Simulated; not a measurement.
# BCo, r2SCAN: a self-consistent calculation at fixed positions

Program: an electronic-structure code (development build), plane waves with its own PAW datasets. The cell is a known structure type with other elements put in, then strained and with its atoms displaced. It was generated, and needn't be a real material.

## Input

Lengths are in Å, energies in eV and positions fractional. Keys for the starting density, mixing and convergence are left out.

```yaml
crystal:
  lattice:
    - [2.549589, 0.000505, 0.010957]
    - [0.000505, 2.532324, -0.010454]
    - [0.010957, -0.010454, 2.536015]
  atoms:
    - { symbol: B, position: [0.060746, 0.991062, 0.004307] }
    - { symbol: Co, position: [0.549119, 0.566292, 0.521098] }
kpoints:
  mp_grid: { grid: [7, 7, 7], shift: [0.0, 0.5, 0.0] }
magnetization:
  spin_polarized: false
scf:
  occupations: { method: cold, width: 0.0532 }
  lower_state_search: "off"
hamiltonian:
  pseudopotentials: { kind: paw }
  xc: r2scan
basis:
  ecutwfc: 500
```

## Result

- Free energy: -5287.9393 eV per cell, -2643.9696 eV per atom (its zero depends on the PAW datasets)
- Energy extrapolated to zero smearing: -5287.9392 eV per cell
- Valence electrons: 20
- k-points at the start of the run: 172
- Spin: not polarised

Electrons near each atom are the smooth valence density's integral over a sphere (radii in Å: B 1.15, Co 1.39). The spheres may overlap, only waves up to 11 Å⁻¹ are summed, and the values aren't ionic charges.

| Atom | Electrons |
|---|---|
| B 1 | 2.89 |
| Co 2 | 17.60 |

Long-wave Fourier components of the smooth valence density, as the integral over the cell of the density times exp(-iG·r), in electrons:

| h k l | d, Å | Re | Im |
|---|---|---|---|
| 1 0 0 | 2.550 | -10.1 | 3.13 |
| 0 0 1 | 2.536 | -10.4 | 1.51 |
| 0 1 0 | 2.532 | -9.53 | 4.77 |
| 1 0 1 | 1.806 | 8.06 | -3.80 |
| 0 1 -1 | 1.799 | 8.53 | -2.38 |
| 1 1 0 | 1.797 | 6.69 | -5.78 |
| 1 -1 0 | 1.796 | 8.77 | 0.81 |
| 1 0 -1 | 1.790 | 8.66 | -1.59 |
| 0 1 1 | 1.784 | 7.53 | -4.44 |
| 1 -1 1 | 1.474 | -6.93 | 0.15 |
| 1 1 1 | 1.466 | -4.50 | 5.23 |
| 1 1 -1 | 1.466 | -5.71 | 3.85 |
| 1 -1 -1 | 1.458 | -6.66 | -1.64 |
| 2 0 0 | 1.275 | 4.52 | -3.20 |

This state isn't known to be the ground state. Spin polarisation was switched off, and a magnetic state may lie much lower.
